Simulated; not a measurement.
# Au2Tm2Ga2, PBE: a self-consistent calculation at fixed positions

Program: an electronic-structure code (development build), plane waves with its own PAW datasets. The cell is a known structure type with other elements put in, at an estimated volume. It was generated, and needn't be a real material.

## Input

Lengths are in Å, energies in eV and positions fractional. Keys for the starting density, mixing and convergence are left out.

```yaml
crystal:
  lattice:
    - [3.1876339, 3.1876339, 6.37526779]
    - [6.37526779, 3.1876339, 3.1876339]
    - [3.1876339, 6.37526779, 3.1876339]
  atoms:
    - { symbol: Au, position: [0.125, 0.125, 0.125] }
    - { symbol: Au, position: [0.625, 0.625, 0.625] }
    - { symbol: Tm, position: [0.25, 0.25, 0.25], spin: 2.0 }
    - { symbol: Tm, position: [0.75, 0.75, 0.75], spin: -2.0 }
    - { symbol: Ga, position: [0.0, 0.0, 0.0] }
    - { symbol: Ga, position: [0.5, 0.5, 0.5] }
kpoints:
  mp_grid: { grid: [5, 5, 5], shift: [0.0, 0.0, 0.0] }
magnetization:
  spin_polarized: true
scf:
  occupations: { method: fermi_dirac, width: 0.0225 }
hamiltonian:
  pseudopotentials: { kind: paw }
  xc: pbe
basis:
  ecutwfc: 420
```

## Result

- Free energy: -59690.7567 eV per cell, -9948.4594 eV per atom (its zero depends on the PAW datasets)
- Energy extrapolated to zero smearing: -59690.7412 eV per cell
- Valence electrons: 110
- k-points at the start of the run: 63 (the crystal's symmetry wasn't imposed)
- Spin: collinear
- Total spin moment of the cell: about 0.0 μB

Electrons near each atom are the smooth valence density's integral over a sphere (radii in Å: Au 1.40, Tm 1.40, Ga 1.40). The spheres may overlap, only waves up to 11 Å⁻¹ are summed, and the values aren't ionic charges. The spin moments are the program's own, from other spheres that don't overlap.

| Atom | Electrons | Spin moment, μB |
|---|---|---|
| Au 1 | 18.10 | 0.00 |
| Au 2 | 18.10 | 0.00 |
| Tm 3 | 21.02 | 1.41 |
| Tm 4 | 21.02 | -1.41 |
| Ga 5 | 12.04 | -0.01 |
| Ga 6 | 12.04 | 0.01 |

Long-wave Fourier components of the smooth valence density, as the integral over the cell of the density times exp(-iG·r), in electrons:

| h k l | d, Å | Re | Im |
|---|---|---|---|
| 2 2 2 | 3.681 | -14.9 | 27.3 |
| 0 1 1 | 3.681 | -14.8 | -27.3 |
| 1 0 1 | 3.681 | -14.8 | -27.3 |
| 1 1 0 | 3.681 | -14.8 | -27.3 |
| 1 1 2 | 3.188 | 26.6 | 0.01 |
| 2 1 1 | 3.188 | 26.6 | 0.01 |
| 1 2 1 | 3.188 | 26.6 | 0.01 |
| 3 2 3 | 2.254 | 57.8 | 0.00 |
| 2 3 3 | 2.254 | 57.8 | 0.00 |
| 3 3 2 | 2.254 | 57.8 | 0.00 |
| 0 1 -1 | 2.254 | 57.8 | 0.00 |
| 1 0 -1 | 2.254 | 57.8 | 0.00 |
| 1 -1 0 | 2.254 | 57.8 | 0.00 |
| 3 3 4 | 1.922 | -8.92 | -12.9 |

This state isn't known to be the ground state. An open f shell has many self-consistent states, and a run often ends in a higher one.
